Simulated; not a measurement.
# Ir4Y2As4, PBE: a self-consistent calculation at fixed positions

Program: an electronic-structure code (development build), plane waves with its own PAW datasets. The cell is a known structure type with other elements put in, then strained and with its atoms displaced. It was generated, and needn't be a real material.

## Input

Lengths are in Å, energies in eV and positions fractional. Keys for the starting density, mixing and convergence are left out.

```yaml
crystal:
  lattice:
    - [4.304689, -0.023686, 0.029687]
    - [-0.023686, 4.146731, 0.033136]
    - [0.070864, 0.079097, 10.052797]
  atoms:
    - { symbol: Ir, position: [0.744663, 0.242278, 0.002711] }
    - { symbol: Ir, position: [0.248513, 0.752099, 0.003818] }
    - { symbol: Ir, position: [0.246478, 0.264187, 0.627408] }
    - { symbol: Ir, position: [0.748526, 0.750086, 0.379089] }
    - { symbol: "Y", position: [0.251128, 0.253644, 0.254425] }
    - { symbol: "Y", position: [0.755779, 0.752689, 0.744546] }
    - { symbol: As, position: [0.741006, 0.242634, 0.502371] }
    - { symbol: As, position: [0.248581, 0.739725, 0.49943] }
    - { symbol: As, position: [0.237134, 0.250834, 0.867303] }
    - { symbol: As, position: [0.753117, 0.748565, 0.133851] }
kpoints:
  mp_grid: { grid: [4, 4, 2], shift: [0.5, 0.0, 0.5] }
magnetization:
  spin_polarized: false
scf:
  occupations: { method: fermi_dirac }
  lower_state_search: "off"
hamiltonian:
  pseudopotentials: { kind: paw }
  xc: pbe
basis:
  ecutwfc: 420
```

## Result

- Free energy: -74869.6919 eV per cell, -7486.9692 eV per atom (its zero depends on the PAW datasets)
- Energy extrapolated to zero smearing: -74869.5961 eV per cell
- Valence electrons: 150
- k-points at the start of the run: 16
- Spin: not polarised

Electrons near each atom are the smooth valence density's integral over a sphere (radii in Å: Ir 1.40, Y 1.40, As 1.40). The spheres may overlap, only waves up to 11 Å⁻¹ are summed, and the values aren't ionic charges.

| Atom | Electrons |
|---|---|
| Ir 1 | 16.11 |
| Ir 2 | 16.10 |
| Ir 3 | 16.37 |
| Ir 4 | 16.36 |
| Y 5 | 8.83 |
| Y 6 | 8.83 |
| As 7 | 14.59 |
| As 8 | 14.61 |
| As 9 | 14.56 |
| As 10 | 14.59 |

Long-wave Fourier components of the smooth valence density, as its integral over the cell times exp(-iG·r), in electrons:

| h k l | d, Å | Re | Im |
|---|---|---|---|
| 0 0 1 | 10.051 | -0.80 | -0.10 |
| 0 0 2 | 5.026 | 34.7 | -1.54 |
| 1 0 0 | 4.304 | 0.71 | 0.00 |
| 0 1 0 | 4.146 | -0.77 | 0.05 |
| 1 0 1 | 3.977 | 21.8 | 0.67 |
| 1 0 -1 | 3.937 | -19.8 | -1.53 |
| 0 1 1 | 3.855 | 22.8 | -0.97 |
| 0 1 -1 | 3.811 | -19.5 | 0.02 |
| 0 0 3 | 3.350 | -0.49 | -1.74 |
| 1 0 2 | 3.292 | -0.82 | 1.04 |
| 1 0 -2 | 3.247 | -1.35 | 0.40 |
| 0 1 2 | 3.224 | 0.52 | 1.68 |
| 0 1 -2 | 3.173 | 0.51 | -0.23 |
| 1 -1 0 | 3.003 | 10.2 | 2.16 |

This state isn't known to be the ground state.
